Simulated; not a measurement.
# Ce4Sb4Pt4, PBE: a self-consistent calculation at fixed positions

Program: an electronic-structure code (development build), plane waves with its own PAW datasets. The cell is a known structure type with other elements put in, then strained and with its atoms displaced. It was generated, and needn't be a real material.

## Input

Lengths are in Å, energies in eV and positions fractional. Keys for the starting density, mixing and convergence are left out.

```yaml
crystal:
  lattice:
    - [4.529885, -0.033473, -0.112908]
    - [-2.293926, 3.915034, 0.094913]
    - [-0.407062, 0.160106, 16.396933]
  atoms:
    - { symbol: Ce, position: [0.011547, 0.001805, 0.99799] }
    - { symbol: Ce, position: [0.003561, 0.987765, 0.498142] }
    - { symbol: Sb, position: [0.305165, 0.63736, 0.108968] }
    - { symbol: Sb, position: [0.667183, 0.315756, 0.610913] }
    - { symbol: Sb, position: [0.340518, 0.677625, 0.382676] }
    - { symbol: Sb, position: [0.654274, 0.331791, 0.880665] }
    - { symbol: Pt, position: [0.681928, 0.345444, 0.154339] }
    - { symbol: Pt, position: [0.351321, 0.668779, 0.657457] }
    - { symbol: Pt, position: [0.65786, 0.314053, 0.344238] }
    - { symbol: Pt, position: [0.353032, 0.690602, 0.837297] }
    - { symbol: Ce, position: [0.999989, 0.01772, 0.255282] }
    - { symbol: Ce, position: [0.006851, 0.013469, 0.746667] }
kpoints:
  mp_grid: { grid: [5, 5, 2], shift: [0.0, 0.5, 0.5] }
magnetization:
  spin_polarized: false
scf:
  occupations: { method: fermi_dirac }
  lower_state_search: "off"
hamiltonian:
  pseudopotentials: { kind: paw }
  xc: pbe
basis:
  ecutwfc: 420
```

## Result

- Free energy: -102344.5980 eV per cell, -8528.7165 eV per atom (its zero depends on the PAW datasets)
- Energy extrapolated to zero smearing: -102344.1991 eV per cell
- Valence electrons: 180
- k-points at the start of the run: 25
- Spin: not polarised

Electrons near each atom are the smooth valence density's integral over a sphere (radii in Å: Ce 1.40, Sb 1.40, Pt 1.40). The spheres may overlap, only waves up to 11 Å⁻¹ are summed, and the values aren't ionic charges.

| Atom | Electrons |
|---|---|
| Ce 1 | 9.30 |
| Ce 2 | 9.31 |
| Sb 3 | 13.31 |
| Sb 4 | 13.31 |
| Sb 5 | 13.36 |
| Sb 6 | 13.31 |
| Pt 7 | 17.03 |
| Pt 8 | 17.07 |
| Pt 9 | 17.10 |
| Pt 10 | 17.08 |
| Ce 11 | 9.36 |
| Ce 12 | 9.40 |

Long-wave Fourier components of the smooth valence density, as the integral over the cell of the density times exp(-iG·r), in electrons:

| h k l | d, Å | Re | Im |
|---|---|---|---|
| 0 0 1 | 16.379 | -0.99 | 0.90 |
| 0 0 2 | 8.190 | -19.2 | 0.56 |
| 0 0 3 | 5.460 | 1.33 | -3.39 |
| 0 0 4 | 4.095 | -51.5 | -5.63 |
| 1 -1 0 | 3.938 | -22.6 | 1.21 |
| 0 1 0 | 3.897 | -19.2 | -1.47 |
| 1 0 0 | 3.890 | -23.4 | 0.06 |
| 1 -1 -1 | 3.875 | 14.4 | -1.95 |
| 1 0 -1 | 3.813 | -11.0 | 3.05 |
| 0 1 1 | 3.808 | -18.2 | 2.21 |
| 1 -1 1 | 3.784 | -12.8 | 0.34 |
| 0 1 -1 | 3.775 | 12.0 | -2.10 |
| 1 0 1 | 3.757 | 14.5 | -5.25 |
| 1 -1 -2 | 3.624 | 5.37 | -3.07 |

This state isn't known to be the ground state. Spin polarisation was switched off, and a magnetic state may lie much lower.
